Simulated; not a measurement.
# Ag4Ta2Se8Nb2, a composed functional: a self-consistent calculation at fixed positions

Program: an electronic-structure code (development build), plane waves with its own PAW datasets. The cell is a known structure type with other elements put in, at an estimated volume. It was generated, and needn't be a real material.

## Input

Lengths are in Å, energies in eV and positions fractional. Keys for the starting density, mixing and convergence are left out.

```yaml
crystal:
  lattice:
    - [-7.431284, 0.0, 0.0]
    - [0.0, 0.0, 5.452221]
    - [0.0, 9.040889, 2.726111]
  atoms:
    - { symbol: Ag, position: [0.75, 0.80683, 0.21514] }
    - { symbol: Ag, position: [0.25, 0.02197, 0.78486] }
    - { symbol: Ta, position: [0.75, 0.29605, 0.22026] }
    - { symbol: Ta, position: [0.25, 0.51631, 0.77974] }
    - { symbol: Se, position: [0.75, 0.43802, 0.42476] }
    - { symbol: Se, position: [0.25, 0.86278, 0.57524] }
    - { symbol: Nb, position: [0.75, 0.83527, 0.63326] }
    - { symbol: Nb, position: [0.25, 0.46853, 0.36674] }
    - { symbol: Se, position: [0.75, 0.64392, 0.0073] }
    - { symbol: Se, position: [0.25, 0.65122, 0.9927] }
    - { symbol: Ag, position: [0.0, 0.3881, 0.0] }
    - { symbol: Ag, position: [0.5, 0.3881, 0.0] }
    - { symbol: Se, position: [0.00584, 0.04716, 0.21884] }
    - { symbol: Se, position: [0.99416, 0.266, 0.78116] }
    - { symbol: Se, position: [0.49416, 0.04716, 0.21884] }
    - { symbol: Se, position: [0.50584, 0.266, 0.78116] }
kpoints:
  mp_grid: { grid: [3, 4, 2], shift: [0.5, 0.0, 0.5] }
magnetization:
  spin_polarized: false
scf:
  occupations: { method: fermi_dirac, width: 0.0167 }
  lower_state_search: "off"
hamiltonian:
  pseudopotentials: { kind: paw }
  xc: { exchange: rpbe, correlation: pbe }
basis:
  ecutwfc: 420
```

## Result

- Free energy: -103188.8614 eV per cell, -6449.3038 eV per atom (its zero depends on the PAW datasets)
- Energy extrapolated to zero smearing: -103188.8482 eV per cell
- Valence electrons: 256
- k-points at the start of the run: 8
- Spin: not polarised

Electrons near each atom are the smooth valence density's integral over a sphere (radii in Å: Ag 1.40, Ta 1.40, Se 1.40, Nb 1.40). The spheres may overlap, only waves up to 11 Å⁻¹ are summed, and the values aren't ionic charges.

| Atom | Electrons |
|---|---|
| Ag 1 | 18.73 |
| Ag 2 | 18.73 |
| Ta 3 | 11.92 |
| Ta 4 | 11.92 |
| Se 5 | 15.32 |
| Se 6 | 15.32 |
| Nb 7 | 10.85 |
| Nb 8 | 10.85 |
| Se 9 | 15.68 |
| Se 10 | 15.68 |
| Ag 11 | 18.78 |
| Ag 12 | 18.78 |
| Se 13 | 15.49 |
| Se 14 | 15.50 |
| Se 15 | 15.49 |
| Se 16 | 15.50 |

Long-wave Fourier components of the smooth valence density, as its integral over the cell times exp(-iG·r), in electrons:

| h k l | d, Å | Re | Im |
|---|---|---|---|
| 0 0 1 | 9.041 | 47.5 | 0.00 |
| 1 0 1 | 5.741 | 50.0 | 0.00 |
| 1 0 -1 | 5.741 | -50.0 | 0.00 |
| 0 1 0 | 5.220 | -17.4 | -18.4 |
| 0 1 1 | 5.220 | -17.4 | -18.4 |
| 0 0 2 | 4.520 | -23.5 | 0.00 |
| 1 1 0 | 4.271 | -0.49 | -11.9 |
| 1 1 1 | 4.271 | 0.49 | 11.9 |
| 1 -1 0 | 4.271 | 0.49 | -11.9 |
| 1 -1 -1 | 4.271 | -0.49 | 11.9 |
| 0 1 -1 | 4.043 | -36.3 | -7.88 |
| 0 1 2 | 4.043 | -36.3 | -7.88 |
| 1 0 2 | 3.862 | 16.7 | 0.00 |
| 1 0 -2 | 3.862 | -16.7 | 0.00 |

This state isn't known to be the ground state.
